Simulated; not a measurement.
# Nb4Te8, a composed functional: a self-consistent calculation at fixed positions

Program: an electronic-structure code (development build), plane waves with its own PAW datasets. The cell is a known structure type with other elements put in, at an estimated volume. It was generated, and needn't be a real material.

## Input

Lengths are in Å, energies in eV and positions fractional. Keys for the starting density, mixing and convergence are left out.

```yaml
crystal:
  lattice:
    - [7.038504, 0.0, 0.0]
    - [0.0, 7.038504, 0.0]
    - [0.0, 0.0, 7.038504]
  atoms:
    - { symbol: Nb, position: [0.0, 0.0, 0.0] }
    - { symbol: Nb, position: [0.5, 0.0, 0.5] }
    - { symbol: Nb, position: [0.5, 0.5, 0.0] }
    - { symbol: Nb, position: [0.0, 0.5, 0.5] }
    - { symbol: Te, position: [0.386, 0.386, 0.386] }
    - { symbol: Te, position: [0.114, 0.614, 0.886] }
    - { symbol: Te, position: [0.886, 0.114, 0.614] }
    - { symbol: Te, position: [0.614, 0.886, 0.114] }
    - { symbol: Te, position: [0.614, 0.614, 0.614] }
    - { symbol: Te, position: [0.886, 0.386, 0.114] }
    - { symbol: Te, position: [0.114, 0.886, 0.386] }
    - { symbol: Te, position: [0.386, 0.114, 0.886] }
kpoints:
  mp_grid: { grid: [3, 3, 3], shift: [0.0, 0.0, 0.0] }
magnetization:
  spin_polarized: false
scf:
  occupations: { method: fermi_dirac }
  lower_state_search: "off"
hamiltonian:
  pseudopotentials: { kind: paw }
  xc: { exchange: r2scan, correlation: pbe }
basis:
  ecutwfc: 500
```

## Result

- Free energy: -74207.5782 eV per cell, -6183.9648 eV per atom (its zero depends on the PAW datasets)
- Energy extrapolated to zero smearing: -74207.2739 eV per cell
- Valence electrons: 180
- k-points at the start of the run: 4
- Spin: not polarised

Electrons near each atom are the smooth valence density's integral over a sphere (radii in Å: Nb 1.40, Te 1.40). The spheres may overlap, only waves up to 11 Å⁻¹ are summed, and the values aren't ionic charges.

| Atom | Electrons |
|---|---|
| Nb 1 | 11.03 |
| Nb 2 | 11.03 |
| Nb 3 | 11.03 |
| Nb 4 | 11.03 |
| Te 5 | 14.16 |
| Te 6 | 14.16 |
| Te 7 | 14.16 |
| Te 8 | 14.16 |
| Te 9 | 14.16 |
| Te 10 | 14.16 |
| Te 11 | 14.16 |
| Te 12 | 14.16 |

Long-wave Fourier components of the smooth valence density, as its integral over the cell times exp(-iG·r), in electrons:

| h k l | d, Å | Re | Im |
|---|---|---|---|
| 1 1 1 | 4.064 | -4.73 | 0.00 |
| 1 1 -1 | 4.064 | -4.73 | 0.00 |
| 1 -1 1 | 4.064 | -4.73 | 0.00 |
| 1 -1 -1 | 4.064 | -4.73 | 0.00 |
| 0 0 2 | 3.519 | 43.0 | 0.00 |
| 0 2 0 | 3.519 | 43.0 | 0.00 |
| 2 0 0 | 3.519 | 43.0 | 0.00 |
| 0 2 1 | 3.148 | 51.0 | 0.00 |
| 0 2 -1 | 3.148 | -51.0 | 0.00 |
| 1 0 2 | 3.148 | 51.0 | 0.00 |
| 1 0 -2 | 3.148 | -51.0 | 0.00 |
| 2 1 0 | 3.148 | 51.0 | 0.00 |
| 2 -1 0 | 3.148 | -51.0 | 0.00 |
| 1 1 2 | 2.873 | -35.2 | 0.00 |

This state isn't known to be the ground state.
